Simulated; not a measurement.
# Cd4Mo4, PBE: a self-consistent calculation at fixed positions

Program: an electronic-structure code (development build), plane waves with its own PAW datasets. The cell is a known structure type with other elements put in, then strained and with its atoms displaced. It was generated, and needn't be a real material.

## Input

Lengths are in Å, energies in eV and positions fractional. Keys for the starting density, mixing and convergence are left out.

```yaml
crystal:
  lattice:
    - [5.383402, -0.008799, 0.096845]
    - [-0.008799, 5.399783, 0.053916]
    - [0.096845, 0.053916, 5.254439]
  atoms:
    - { symbol: Cd, position: [0.156101, 0.148853, 0.150085] }
    - { symbol: Cd, position: [0.342882, 0.859697, 0.657452] }
    - { symbol: Cd, position: [0.634231, 0.36658, 0.875868] }
    - { symbol: Cd, position: [0.890892, 0.653175, 0.342425] }
    - { symbol: Mo, position: [0.846977, 0.865571, 0.875372] }
    - { symbol: Mo, position: [0.633233, 0.149438, 0.360238] }
    - { symbol: Mo, position: [0.32324, 0.658247, 0.154223] }
    - { symbol: Mo, position: [0.147051, 0.359514, 0.637661] }
kpoints:
  mp_grid: { grid: [4, 4, 4], shift: [0.5, 0.5, 0.0] }
magnetization:
  spin_polarized: false
scf:
  occupations: { method: fermi_dirac }
  lower_state_search: "off"
hamiltonian:
  pseudopotentials: { kind: paw }
  xc: pbe
basis:
  ecutwfc: 420
```

## Result

- Free energy: -52833.8637 eV per cell, -6604.2330 eV per atom (its zero depends on the PAW datasets)
- Energy extrapolated to zero smearing: -52833.7154 eV per cell
- Valence electrons: 136
- k-points at the start of the run: 32
- Spin: not polarised

Electrons near each atom are the smooth valence density's integral over a sphere (radii in Å: Cd 1.40, Mo 1.40). The spheres may overlap, only waves up to 11 Å⁻¹ are summed, and the values aren't ionic charges.

| Atom | Electrons |
|---|---|
| Cd 1 | 19.03 |
| Cd 2 | 19.02 |
| Cd 3 | 18.97 |
| Cd 4 | 19.09 |
| Mo 5 | 12.38 |
| Mo 6 | 12.37 |
| Mo 7 | 12.50 |
| Mo 8 | 12.40 |

Long-wave Fourier components of the smooth valence density, as its integral over the cell times exp(-iG·r), in electrons:

| h k l | d, Å | Re | Im |
|---|---|---|---|
| 0 1 0 | 5.399 | 0.67 | 0.86 |
| 1 0 0 | 5.381 | 2.69 | -6.49 |
| 0 0 1 | 5.251 | 3.34 | -3.30 |
| 1 0 1 | 3.829 | -3.19 | -11.2 |
| 1 -1 0 | 3.818 | -3.11 | -15.5 |
| 1 1 0 | 3.804 | -0.43 | -5.04 |
| 0 1 1 | 3.803 | -0.70 | -8.98 |
| 0 1 -1 | 3.727 | -0.53 | -10.4 |
| 1 0 -1 | 3.691 | -1.41 | 18.0 |
| 1 1 1 | 3.141 | 24.5 | 11.3 |
| 1 -1 1 | 3.105 | 18.5 | -9.94 |
| 1 -1 -1 | 3.071 | 23.5 | 6.44 |
| 1 1 -1 | 3.023 | 14.3 | -14.4 |
| 0 2 0 | 2.700 | -18.5 | 1.70 |

This state isn't known to be the ground state.
